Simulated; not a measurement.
# Sn3, a composed functional: a self-consistent calculation at fixed positions

Program: an electronic-structure code (development build), plane waves with its own PAW datasets. The cell is a crystal's, with a point defect. It was generated, and needn't be a real material.

## Input

Lengths are in Å, energies in eV and positions fractional. Keys for the starting density, mixing and convergence are left out.

```yaml
crystal:
  lattice:
    - [4.48129, -0.112104, 0.002393]
    - [-0.112104, 4.481855, 0.045042]
    - [0.002393, 0.045042, 4.505411]
  atoms:
    - { symbol: Sn, position: [0.966037, 0.483314, 0.543739] }
    - { symbol: Sn, position: [0.473934, 0.998786, 0.541832] }
    - { symbol: Sn, position: [0.515484, 0.487431, 0.022764] }
kpoints:
  mp_grid: { grid: [4, 4, 4], shift: [0.0, 0.5, 0.5] }
magnetization:
  spin_polarized: false
scf:
  occupations: { method: fermi_dirac }
  lower_state_search: "off"
hamiltonian:
  pseudopotentials: { kind: paw }
  xc: { exchange: { b88: 0.89, rpw86: 0.11 }, correlation: pbe }
basis:
  ecutwfc: 420
```

## Result

- Free energy: -18141.8741 eV per cell, -6047.2914 eV per atom (its zero depends on the PAW datasets)
- Energy extrapolated to zero smearing: -18141.8442 eV per cell
- Valence electrons: 42
- k-points at the start of the run: 32
- Spin: not polarised

Electrons near each atom are the smooth valence density's integral over a sphere (radii in Å: Sn 1.40). The spheres may overlap, only waves up to 11 Å⁻¹ are summed, and the values aren't ionic charges.

| Atom | Electrons |
|---|---|
| Sn 1 | 12.21 |
| Sn 2 | 12.18 |
| Sn 3 | 12.19 |

Long-wave Fourier components of the smooth valence density, as its integral over the cell times exp(-iG·r), in electrons:

| h k l | d, Å | Re | Im |
|---|---|---|---|
| 0 0 1 | 4.505 | -9.97 | 4.13 |
| 1 0 0 | 4.477 | -10.6 | 1.53 |
| 0 1 0 | 4.477 | -10.5 | -1.86 |
| 1 -1 0 | 3.248 | -8.65 | -3.81 |
| 0 1 1 | 3.208 | -8.40 | 1.26 |
| 1 0 1 | 3.178 | -8.30 | 1.70 |
| 1 0 -1 | 3.173 | -8.26 | -0.86 |
| 0 1 -1 | 3.144 | -8.52 | -0.97 |
| 1 1 0 | 3.089 | -7.76 | -4.18 |
| 1 -1 -1 | 2.651 | 20.6 | 5.41 |
| 1 -1 1 | 2.618 | 21.0 | -4.19 |
| 1 1 1 | 2.566 | 20.9 | -1.47 |
| 1 1 -1 | 2.530 | 18.8 | 7.61 |
| 0 0 2 | 2.252 | 16.2 | -7.90 |

This state isn't known to be the ground state.
